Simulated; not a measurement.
# Sr4Fe2F2O6, PBE: a self-consistent calculation at fixed positions

Program: an electronic-structure code (development build), plane waves with its own PAW datasets. The cell matches entry 4511818 of the Crystallography Open Database, at 0.982 times its volume per atom.

## Input

Lengths are in Å, energies in eV and positions fractional. Keys for the starting density, mixing and convergence are left out.

```yaml
crystal:
  lattice:
    - [3.841328, 0.0, 0.0]
    - [0.0, 3.841328, 0.0]
    - [0.0, 0.0, 13.089182]
  atoms:
    - { symbol: Sr, position: [0.25, 0.25, 0.1219] }
    - { symbol: Sr, position: [0.75, 0.75, 0.8781] }
    - { symbol: Sr, position: [0.25, 0.25, 0.39498] }
    - { symbol: Sr, position: [0.75, 0.75, 0.60502] }
    - { symbol: Fe, position: [0.75, 0.75, 0.27216] }
    - { symbol: Fe, position: [0.25, 0.25, 0.72784] }
    - { symbol: F, position: [0.75, 0.75, 0.0674] }
    - { symbol: F, position: [0.25, 0.25, 0.9326] }
    - { symbol: O, position: [0.25, 0.75, 0.2461] }
    - { symbol: O, position: [0.75, 0.25, 0.2461] }
    - { symbol: O, position: [0.75, 0.25, 0.7539] }
    - { symbol: O, position: [0.25, 0.75, 0.7539] }
    - { symbol: O, position: [0.75, 0.75, 0.4188] }
    - { symbol: O, position: [0.25, 0.25, 0.5812] }
kpoints:
  mp_grid: { grid: [5, 5, 2], shift: [0.5, 0.5, 0.0] }
magnetization:
  spin_polarized: false
scf:
  occupations: { method: fermi_dirac }
  lower_state_search: "off"
hamiltonian:
  pseudopotentials: { kind: paw }
  xc: pbe
basis:
  ecutwfc: 420
```

## Result

- Free energy: -28172.6214 eV per cell, -2012.3301 eV per atom (its zero depends on the PAW datasets)
- Energy extrapolated to zero smearing: -28172.4533 eV per cell
- Valence electrons: 122
- k-points at the start of the run: 12
- Spin: not polarised

Electrons near each atom are the smooth valence density's integral over a sphere (radii in Å: Sr 1.40, Fe 1.40, F 0.96, O 0.95). The spheres may overlap, only waves up to 11 Å⁻¹ are summed, and the values aren't ionic charges.

| Atom | Electrons |
|---|---|
| Sr 1 | 8.09 |
| Sr 2 | 8.09 |
| Sr 3 | 8.10 |
| Sr 4 | 8.10 |
| Fe 5 | 16.42 |
| Fe 6 | 16.42 |
| F 7 | 6.69 |
| F 8 | 6.69 |
| O 9 | 5.69 |
| O 10 | 5.69 |
| O 11 | 5.69 |
| O 12 | 5.69 |
| O 13 | 5.62 |
| O 14 | 5.62 |

Long-wave Fourier components of the smooth valence density, as its integral over the cell times exp(-iG·r), in electrons:

| h k l | d, Å | Re | Im |
|---|---|---|---|
| 0 0 1 | 13.089 | -2.87 | 0.00 |
| 0 0 2 | 6.545 | -31.6 | 0.00 |
| 0 0 3 | 4.363 | 9.00 | 0.00 |
| 0 1 1 | 3.686 | 19.5 | 0.00 |
| 0 1 -1 | 3.686 | -19.5 | 0.00 |
| 1 0 1 | 3.686 | 19.5 | 0.00 |
| 1 0 -1 | 3.686 | -19.5 | 0.00 |
| 0 1 2 | 3.313 | -6.48 | 0.00 |
| 0 1 -2 | 3.313 | 6.48 | 0.00 |
| 1 0 2 | 3.313 | -6.48 | 0.00 |
| 1 0 -2 | 3.313 | 6.48 | 0.00 |
| 0 0 4 | 3.272 | 14.0 | 0.00 |
| 0 1 3 | 2.883 | -15.8 | 0.00 |
| 0 1 -3 | 2.883 | 15.8 | 0.00 |

This state isn't known to be the ground state.
